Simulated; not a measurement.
# ScB2O3, PBE: a self-consistent calculation at fixed positions

Program: an electronic-structure code (development build), plane waves with its own PAW datasets. The cell is a known structure type with other elements put in, then strained and with its atoms displaced. It was generated, and needn't be a real material.

## Input

Lengths are in Å, energies in eV and positions fractional. Keys for the starting density, mixing and convergence are left out.

```yaml
crystal:
  lattice:
    - [4.510353, 0.133523, 0.065919]
    - [-2.139542, 3.851933, 0.066597]
    - [0.040617, 0.070832, 2.726761]
  atoms:
    - { symbol: Sc, position: [0.992543, 0.990966, 0.009288] }
    - { symbol: B, position: [0.328015, 0.674889, 0.012058] }
    - { symbol: B, position: [0.666762, 0.337024, 0.988168] }
    - { symbol: O, position: [0.497351, 0.00742, 0.489632] }
    - { symbol: O, position: [0.508792, 0.504343, 0.497165] }
    - { symbol: O, position: [0.997143, 0.491797, 0.487629] }
kpoints:
  mp_grid: { grid: [5, 5, 7], shift: [0.0, 0.0, 0.5] }
magnetization:
  spin_polarized: false
scf:
  occupations: { method: fermi_dirac }
  lower_state_search: "off"
hamiltonian:
  pseudopotentials: { kind: paw }
  xc: pbe
basis:
  ecutwfc: 420
```

## Result

- Free energy: -4141.4309 eV per cell, -690.2385 eV per atom (its zero depends on the PAW datasets)
- Energy extrapolated to zero smearing: -4141.3791 eV per cell
- Valence electrons: 35
- k-points at the start of the run: 88
- Spin: not polarised

Electrons near each atom are the smooth valence density's integral over a sphere (radii in Å: Sc 1.40, B 1.15, O 0.95). The spheres may overlap, only waves up to 11 Å⁻¹ are summed, and the values aren't ionic charges.

| Atom | Electrons |
|---|---|
| Sc 1 | 9.77 |
| B 2 | 2.74 |
| B 3 | 2.81 |
| O 4 | 5.68 |
| O 5 | 5.68 |
| O 6 | 5.67 |

Long-wave Fourier components of the smooth valence density, as its integral over the cell times exp(-iG·r), in electrons:

| h k l | d, Å | Re | Im |
|---|---|---|---|
| 1 0 0 | 4.004 | 1.05 | 0.62 |
| 0 1 0 | 3.910 | 1.00 | 0.17 |
| 1 -1 0 | 3.808 | 0.84 | -0.45 |
| 0 0 1 | 2.723 | -4.54 | -1.01 |
| 1 1 0 | 2.315 | 2.77 | 0.05 |
| 1 0 1 | 2.306 | 7.77 | -0.25 |
| 0 1 1 | 2.289 | 7.80 | 0.38 |
| 2 -1 0 | 2.252 | 2.55 | 0.89 |
| 1 -1 -1 | 2.217 | 7.31 | -0.05 |
| 1 -1 1 | 2.214 | 7.40 | 0.26 |
| 1 0 -1 | 2.201 | 7.49 | 0.27 |
| 1 -2 0 | 2.201 | 2.39 | -0.86 |
| 0 1 -1 | 2.184 | 7.31 | 0.71 |
| 2 0 0 | 2.002 | 12.6 | 0.25 |

This state isn't known to be the ground state.
